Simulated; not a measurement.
# Sm2Pt3Cu, LDA: a self-consistent calculation at fixed positions

Program: an electronic-structure code (development build), plane waves with its own PAW datasets. The cell is a crystal's, with a point defect. It was generated, and needn't be a real material.

## Input

Lengths are in Å, energies in eV and positions fractional. Keys for the starting density, mixing and convergence are left out.

```yaml
crystal:
  lattice:
    - [0.049635, 3.944783, 3.676183]
    - [3.769754, 0.061641, 3.664176]
    - [3.782368, 3.945391, 0.049027]
  atoms:
    - { symbol: Sm, position: [0.014679, 0.006626, 0.987623] }
    - { symbol: Sm, position: [0.227665, 0.260071, 0.274405] }
    - { symbol: Pt, position: [0.621343, 0.615089, 0.647992] }
    - { symbol: Pt, position: [0.164792, 0.610358, 0.627785] }
    - { symbol: Cu, position: [0.641397, 0.598174, 0.160317] }
    - { symbol: Pt, position: [0.601533, 0.10463, 0.658542] }
kpoints:
  mp_grid: { grid: [4, 4, 4], shift: [0.0, 0.5, 0.5] }
magnetization:
  spin_polarized: false
scf:
  occupations: { method: gaussian, width: 0.0382 }
  lower_state_search: "off"
hamiltonian:
  pseudopotentials: { kind: paw }
  xc: lda
basis:
  ecutwfc: 420
```

## Result

- Free energy: -59383.5110 eV per cell, -9897.2518 eV per atom (its zero depends on the PAW datasets)
- Energy extrapolated to zero smearing: -59383.4849 eV per cell
- Valence electrons: 105
- k-points at the start of the run: 32
- Spin: not polarised

Electrons near each atom are the smooth valence density's integral over a sphere (radii in Å: Sm 1.40, Pt 1.40, Cu 1.40). The spheres may overlap, only waves up to 11 Å⁻¹ are summed, and the values aren't ionic charges.

| Atom | Electrons |
|---|---|
| Sm 1 | 13.87 |
| Sm 2 | 13.87 |
| Pt 3 | 17.20 |
| Pt 4 | 17.21 |
| Cu 5 | 18.79 |
| Pt 6 | 17.20 |

Long-wave Fourier components of the smooth valence density, as its integral over the cell times exp(-iG·r), in electrons:

| h k l | d, Å | Re | Im |
|---|---|---|---|
| 1 1 1 | 4.409 | -11.3 | -8.16 |
| 1 0 0 | 4.333 | -11.6 | 6.33 |
| 0 0 1 | 4.332 | -7.11 | 8.56 |
| 0 1 0 | 4.317 | -12.9 | 7.26 |
| 1 0 1 | 3.913 | 6.19 | 1.67 |
| 0 1 1 | 3.751 | 2.06 | 5.67 |
| 1 1 0 | 3.645 | 0.58 | -5.82 |
| 1 1 2 | 2.730 | 12.2 | 2.22 |
| 2 1 1 | 2.689 | 19.6 | 2.23 |
| 1 -1 0 | 2.686 | 19.3 | 0.13 |
| 0 1 -1 | 2.646 | 12.1 | -5.62 |
| 1 2 1 | 2.627 | 19.2 | -4.26 |
| 1 0 -1 | 2.601 | 9.72 | 6.25 |
| 2 1 2 | 2.358 | 11.4 | -27.9 |

This state isn't known to be the ground state.
